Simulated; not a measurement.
# Er2Cl2O4H4, PBE: a self-consistent calculation at fixed positions

Program: an electronic-structure code (development build), plane waves with its own PAW datasets. The cell is strained, with displaced atoms. It was generated, and needn't be a real material.

## Input

Lengths are in Å, energies in eV and positions fractional. Keys for the starting density, mixing and convergence are left out.

```yaml
crystal:
  lattice:
    - [6.086556, 0.012528, -0.000396]
    - [0.007246, 3.508388, -0.000918]
    - [-1.810527, -0.005343, 6.187173]
  atoms:
    - { symbol: Er, position: [0.290003, 0.197507, 0.109308] }
    - { symbol: Er, position: [0.704156, 0.746857, 0.879309] }
    - { symbol: Cl, position: [0.240095, 0.731556, 0.423055] }
    - { symbol: Cl, position: [0.748304, 0.260685, 0.55797] }
    - { symbol: O, position: [0.103153, 0.761644, 0.910512] }
    - { symbol: O, position: [0.902695, 0.262284, 0.089483] }
    - { symbol: H, position: [0.106779, 0.767629, 0.755773] }
    - { symbol: H, position: [0.894106, 0.277453, 0.244429] }
    - { symbol: O, position: [0.557829, 0.750494, 0.154059] }
    - { symbol: O, position: [0.460187, 0.245814, 0.822316] }
    - { symbol: H, position: [0.648436, 0.749882, 0.294341] }
    - { symbol: H, position: [0.323392, 0.293177, 0.704617] }
kpoints:
  mp_grid: { grid: [3, 5, 3], shift: [0.5, 0.5, 0.5] }
magnetization:
  spin_polarized: false
scf:
  occupations: { method: fermi_dirac }
  lower_state_search: "off"
hamiltonian:
  pseudopotentials: { kind: paw }
  xc: pbe
basis:
  ecutwfc: 420
```

## Result

- Free energy: -28675.5095 eV per cell, -2389.6258 eV per atom (its zero depends on the PAW datasets)
- Energy extrapolated to zero smearing: -28674.8895 eV per cell
- Valence electrons: 86
- k-points at the start of the run: 23
- Spin: not polarised

Electrons near each atom are the smooth valence density's integral over a sphere (radii in Å: Er 1.40, Cl 1.28, O 0.95, H 0.66). The spheres may overlap, only waves up to 11 Å⁻¹ are summed, and the values aren't ionic charges.

| Atom | Electrons |
|---|---|
| Er 1 | 20.10 |
| Er 2 | 20.08 |
| Cl 3 | 6.28 |
| Cl 4 | 6.27 |
| O 5 | 5.88 |
| O 6 | 5.84 |
| H 7 | 0.96 |
| H 8 | 0.93 |
| O 9 | 5.96 |
| O 10 | 5.91 |
| H 11 | 1.20 |
| H 12 | 1.05 |

Long-wave Fourier components of the smooth valence density, as the integral over the cell of the density times exp(-iG·r), in electrons:

| h k l | d, Å | Re | Im |
|---|---|---|---|
| 0 0 1 | 6.187 | 33.1 | 0.78 |
| 1 0 0 | 5.841 | -11.1 | 0.21 |
| 1 0 -1 | 5.007 | 14.5 | 0.54 |
| 1 0 1 | 3.754 | -21.5 | -2.00 |
| 0 1 0 | 3.508 | 3.97 | 0.86 |
| 1 0 -2 | 3.120 | 22.0 | -1.33 |
| 0 0 2 | 3.094 | 6.16 | 0.13 |
| 0 1 -1 | 3.053 | 17.0 | 3.32 |
| 0 1 1 | 3.051 | -8.72 | -1.91 |
| 1 1 0 | 3.013 | -19.0 | -5.53 |
| 1 -1 0 | 3.003 | 16.5 | -4.58 |
| 2 0 -1 | 2.985 | -16.0 | -1.23 |
| 2 0 0 | 2.921 | -21.4 | -2.36 |
| 1 1 -1 | 2.878 | -13.6 | -5.24 |

This state isn't known to be the ground state. Spin polarisation was switched off, and a magnetic state may lie much lower.
